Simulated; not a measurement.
# B4La4, a composed functional: a self-consistent calculation at fixed positions

Program: an electronic-structure code (development build), plane waves with its own PAW datasets. The cell is a known structure type with other elements put in, then strained and with its atoms displaced. It was generated, and needn't be a real material.

## Input

Lengths are in Å, energies in eV and positions fractional. Keys for the starting density, mixing and convergence are left out.

```yaml
crystal:
  lattice:
    - [4.247998, -0.036129, 0.064571]
    - [2.178546, -6.519987, 0.143043]
    - [-0.095532, 0.108537, -6.199903]
  atoms:
    - { symbol: B, position: [0.439161, 0.179815, 0.476945] }
    - { symbol: B, position: [0.607321, 0.803956, 0.960253] }
    - { symbol: B, position: [0.582714, 0.814188, 0.573114] }
    - { symbol: B, position: [0.397372, 0.203226, 0.064071] }
    - { symbol: La, position: [0.009114, 0.921154, 0.231032] }
    - { symbol: La, position: [0.988671, 0.121266, 0.739537] }
    - { symbol: La, position: [0.225782, 0.522075, 0.726469] }
    - { symbol: La, position: [0.746034, 0.416999, 0.259047] }
kpoints:
  mp_grid: { grid: [5, 3, 3], shift: [0.5, 0.0, 0.5] }
magnetization:
  spin_polarized: false
scf:
  occupations: { method: fermi_dirac }
  lower_state_search: "off"
hamiltonian:
  pseudopotentials: { kind: paw }
  xc: { exchange: { rpw86: 0.11, b88: 0.89 }, correlation: lda }
basis:
  ecutwfc: 420
```

## Result

- Free energy: -26011.2693 eV per cell, -3251.4087 eV per atom (its zero depends on the PAW datasets)
- Energy extrapolated to zero smearing: -26011.1649 eV per cell
- Valence electrons: 56
- k-points at the start of the run: 23
- Spin: not polarised

Electrons near each atom are the smooth valence density's integral over a sphere (radii in Å: B 1.15, La 1.40). The spheres may overlap, only waves up to 11 Å⁻¹ are summed, and the values aren't ionic charges.

| Atom | Electrons |
|---|---|
| B 1 | 2.58 |
| B 2 | 2.40 |
| B 3 | 2.37 |
| B 4 | 2.50 |
| La 5 | 8.33 |
| La 6 | 8.40 |
| La 7 | 8.32 |
| La 8 | 8.34 |

Long-wave Fourier components of the smooth valence density, as its integral over the cell times exp(-iG·r), in electrons:

| h k l | d, Å | Re | Im |
|---|---|---|---|
| 0 1 0 | 6.498 | 1.66 | -5.01 |
| 0 0 1 | 6.195 | -1.26 | 0.38 |
| 0 1 -1 | 4.562 | 0.30 | 2.65 |
| 0 1 1 | 4.409 | 2.19 | -0.61 |
| 1 1 0 | 4.056 | 6.71 | -0.12 |
| 1 0 0 | 4.017 | 5.90 | 0.51 |
| 1 1 -1 | 3.456 | 2.65 | 3.36 |
| 1 0 -1 | 3.398 | -7.55 | -0.36 |
| 1 0 1 | 3.343 | 8.43 | 1.00 |
| 1 1 1 | 3.333 | -2.72 | -3.54 |
| 0 2 0 | 3.249 | 4.34 | 1.96 |
| 0 0 2 | 3.098 | -11.6 | -3.63 |
| 1 2 0 | 3.057 | 0.69 | -2.96 |
| 1 -1 0 | 3.008 | 4.32 | 1.07 |

This state isn't known to be the ground state.
